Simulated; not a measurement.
# Er2Ge4, PBE: a self-consistent calculation at fixed positions

Program: an electronic-structure code (development build), plane waves with its own PAW datasets. The cell is a known structure type with other elements put in, then strained and with its atoms displaced. It was generated, and needn't be a real material.

## Input

Lengths are in Å, energies in eV and positions fractional. Keys for the starting density, mixing and convergence are left out.

```yaml
crystal:
  lattice:
    - [3.847454, -0.093835, -0.073828]
    - [2.097122, -7.76514, 0.101881]
    - [0.072475, 0.073734, -3.845812]
  atoms:
    - { symbol: Er, position: [0.078974, 0.788682, 0.727965] }
    - { symbol: Er, position: [0.896437, 0.207271, 0.268721] }
    - { symbol: Ge, position: [0.42946, 0.131942, 0.762876] }
    - { symbol: Ge, position: [0.542288, 0.87495, 0.228277] }
    - { symbol: Ge, position: [0.739523, 0.505281, 0.745687] }
    - { symbol: Ge, position: [0.19596, 0.496721, 0.271302] }
kpoints:
  mp_grid: { grid: [5, 3, 5], shift: [0.0, 0.0, 0.5] }
magnetization:
  spin_polarized: false
scf:
  occupations: { method: fermi_dirac }
  lower_state_search: "off"
hamiltonian:
  pseudopotentials: { kind: paw }
  xc: pbe
basis:
  ecutwfc: 420
```

## Result

- Free energy: -41354.1538 eV per cell, -6892.3590 eV per atom (its zero depends on the PAW datasets)
- Energy extrapolated to zero smearing: -41353.6525 eV per cell
- Valence electrons: 100
- k-points at the start of the run: 38
- Spin: not polarised

Electrons near each atom are the smooth valence density's integral over a sphere (radii in Å: Er 1.40, Ge 1.40). The spheres may overlap, only waves up to 11 Å⁻¹ are summed, and the values aren't ionic charges.

| Atom | Electrons |
|---|---|
| Er 1 | 20.20 |
| Er 2 | 20.23 |
| Ge 3 | 13.04 |
| Ge 4 | 13.05 |
| Ge 5 | 12.99 |
| Ge 6 | 13.00 |

Long-wave Fourier components of the smooth valence density, as its integral over the cell times exp(-iG·r), in electrons:

| h k l | d, Å | Re | Im |
|---|---|---|---|
| 0 1 0 | 7.707 | 2.26 | -0.10 |
| 0 2 0 | 3.854 | -8.38 | -0.99 |
| 0 0 1 | 3.842 | -3.65 | 0.12 |
| 1 1 0 | 3.771 | 1.34 | 0.19 |
| 1 0 0 | 3.687 | 10.2 | 0.92 |
| 0 1 -1 | 3.492 | 18.2 | 0.84 |
| 0 1 1 | 3.386 | -13.5 | -0.69 |
| 1 2 0 | 3.150 | -16.3 | -0.99 |
| 1 -1 0 | 3.009 | -18.8 | -1.86 |
| 0 2 -1 | 2.775 | -4.49 | 1.47 |
| 1 1 1 | 2.731 | -12.3 | -0.40 |
| 1 0 1 | 2.725 | -1.99 | -1.18 |
| 0 2 1 | 2.670 | 7.39 | -0.59 |
| 1 1 -1 | 2.653 | 4.41 | -2.87 |

This state isn't known to be the ground state.
